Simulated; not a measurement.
# Ni3Al, r2SCAN: a self-consistent calculation at fixed positions

Program: an electronic-structure code (development build), plane waves with its own PAW datasets. The cell is a known structure type with other elements put in, at an estimated volume. It was generated, and needn't be a real material.

## Input

Lengths are in Å, energies in eV and positions fractional. Keys for the starting density, mixing and convergence are left out.

```yaml
crystal:
  lattice:
    - [3.612903, 0.0, 0.0]
    - [0.0, 3.612903, 0.0]
    - [0.0, 0.0, 3.612903]
  atoms:
    - { symbol: Ni, position: [0.0, 0.5, 0.5] }
    - { symbol: Ni, position: [0.5, 0.0, 0.5] }
    - { symbol: Ni, position: [0.5, 0.5, 0.0] }
    - { symbol: Al, position: [0.0, 0.0, 0.0] }
kpoints:
  mp_grid: { grid: [5, 5, 5], shift: [0.0, 0.0, 0.0] }
magnetization:
  spin_polarized: false
scf:
  occupations: { method: fermi_dirac }
  lower_state_search: "off"
hamiltonian:
  pseudopotentials: { kind: paw }
  xc: r2scan
basis:
  ecutwfc: 500
```

## Result

- Free energy: -18077.8244 eV per cell, -4519.4561 eV per atom (its zero depends on the PAW datasets)
- Energy extrapolated to zero smearing: -18077.7579 eV per cell
- Valence electrons: 57
- k-points at the start of the run: 10
- Spin: not polarised

Electrons near each atom are the smooth valence density's integral over a sphere (radii in Å: Ni 1.38, Al 1.40). The spheres may overlap, only waves up to 11 Å⁻¹ are summed, and the values aren't ionic charges.

| Atom | Electrons |
|---|---|
| Ni 1 | 17.92 |
| Ni 2 | 17.92 |
| Ni 3 | 17.92 |
| Al 4 | 2.58 |

Long-wave Fourier components of the smooth valence density, as its integral over the cell times exp(-iG·r), in electrons:

| h k l | d, Å | Re | Im |
|---|---|---|---|
| 0 0 1 | 3.613 | -13.8 | 0.00 |
| 0 1 0 | 3.613 | -13.8 | 0.00 |
| 1 0 0 | 3.613 | -13.8 | 0.00 |
| 0 1 1 | 2.555 | -12.3 | 0.00 |
| 0 1 -1 | 2.555 | -12.3 | 0.00 |
| 1 0 1 | 2.555 | -12.3 | 0.00 |
| 1 0 -1 | 2.555 | -12.3 | 0.00 |
| 1 1 0 | 2.555 | -12.3 | 0.00 |
| 1 -1 0 | 2.555 | -12.3 | 0.00 |
| 1 1 1 | 2.086 | 32.3 | 0.00 |
| 1 1 -1 | 2.086 | 32.3 | 0.00 |
| 1 -1 1 | 2.086 | 32.3 | 0.00 |
| 1 -1 -1 | 2.086 | 32.3 | 0.00 |
| 0 0 2 | 1.806 | 28.5 | 0.00 |

This state isn't known to be the ground state.
